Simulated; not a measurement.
# BaCoO3, a composed functional: a self-consistent calculation at fixed positions

Program: an electronic-structure code (development build), plane waves with its own PAW datasets. The cell is a known structure type with other elements put in, at an estimated volume. It was generated, and needn't be a real material.

## Input

Lengths are in Å, energies in eV and positions fractional. Keys for the starting density, mixing and convergence are left out.

```yaml
crystal:
  lattice:
    - [3.92786509, 0.0, 0.0]
    - [0.01096869, 3.92784514, 0.0]
    - [0.01096869, 0.01093877, 3.92783517]
  atoms:
    - { symbol: Ba, position: [0.0, 0.0, 0.0] }
    - { symbol: Co, position: [0.488, 0.488, 0.488], spin: 3.0 }
    - { symbol: O, position: [0.5116, 0.5116, 0.0195] }
    - { symbol: O, position: [0.0195, 0.5116, 0.5116] }
    - { symbol: O, position: [0.5116, 0.0195, 0.5116] }
kpoints:
  mp_grid: { grid: [5, 5, 5], shift: [0, 0, 0] }
magnetization:
  spin_polarized: true
scf:
  occupations: { method: fermi_dirac }
hamiltonian:
  pseudopotentials: { kind: paw }
  xc:
    exchange: pbe
    correlation: pbe
    exx: { coeff: 0.331, omega: 0.254 }
basis:
  ecutwfc: 420
```

## Result

- Free energy: -12781.4950 eV per cell, -2556.2990 eV per atom (its zero depends on the PAW datasets)
- Energy extrapolated to zero smearing: -12781.4808 eV per cell
- Valence electrons: 45
- k-points at the start of the run: 19
- Spin: collinear
- Total spin moment of the cell: about 3.0 μB

Electrons near each atom are the smooth valence density's integral over a sphere (radii in Å: Ba 1.40, Co 1.39, O 0.95). The spheres may overlap, only waves up to 11 Å⁻¹ are summed, and the values aren't ionic charges. The spin moments are the program's own, from other spheres that don't overlap.

| Atom | Electrons | Spin moment, μB |
|---|---|---|
| Ba 1 | 7.44 | 0.01 |
| Co 2 | 17.27 | 2.73 |
| O 3 | 5.69 | 0.02 |
| O 4 | 5.69 | 0.02 |
| O 5 | 5.69 | 0.02 |

Long-wave Fourier components of the smooth valence density, as the integral over the cell of the density times exp(-iG·r), in electrons:

| h k l | d, Å | Re | Im |
|---|---|---|---|
| 0 0 1 | 3.928 | -13.6 | -0.93 |
| 0 1 0 | 3.928 | -13.6 | -0.93 |
| 1 0 0 | 3.928 | -13.6 | -0.93 |
| 0 1 1 | 2.781 | 10.4 | 2.86 |
| 1 0 1 | 2.781 | 10.4 | 2.86 |
| 1 1 0 | 2.781 | 10.4 | 2.86 |
| 0 1 -1 | 2.773 | 10.4 | 0.00 |
| 1 0 -1 | 2.773 | 10.4 | 0.00 |
| 1 -1 0 | 2.773 | 10.4 | 0.00 |
| 1 1 1 | 2.274 | 1.86 | -5.22 |
| 1 1 -1 | 2.266 | 1.87 | -1.75 |
| 1 -1 1 | 2.266 | 1.87 | -1.75 |
| 1 -1 -1 | 2.266 | 1.87 | 1.75 |
| 0 0 2 | 1.964 | 18.7 | -0.18 |

This state isn't known to be the ground state. A hybrid can settle in a wrong state on a partly filled d or f shell, so these values are doubtful.
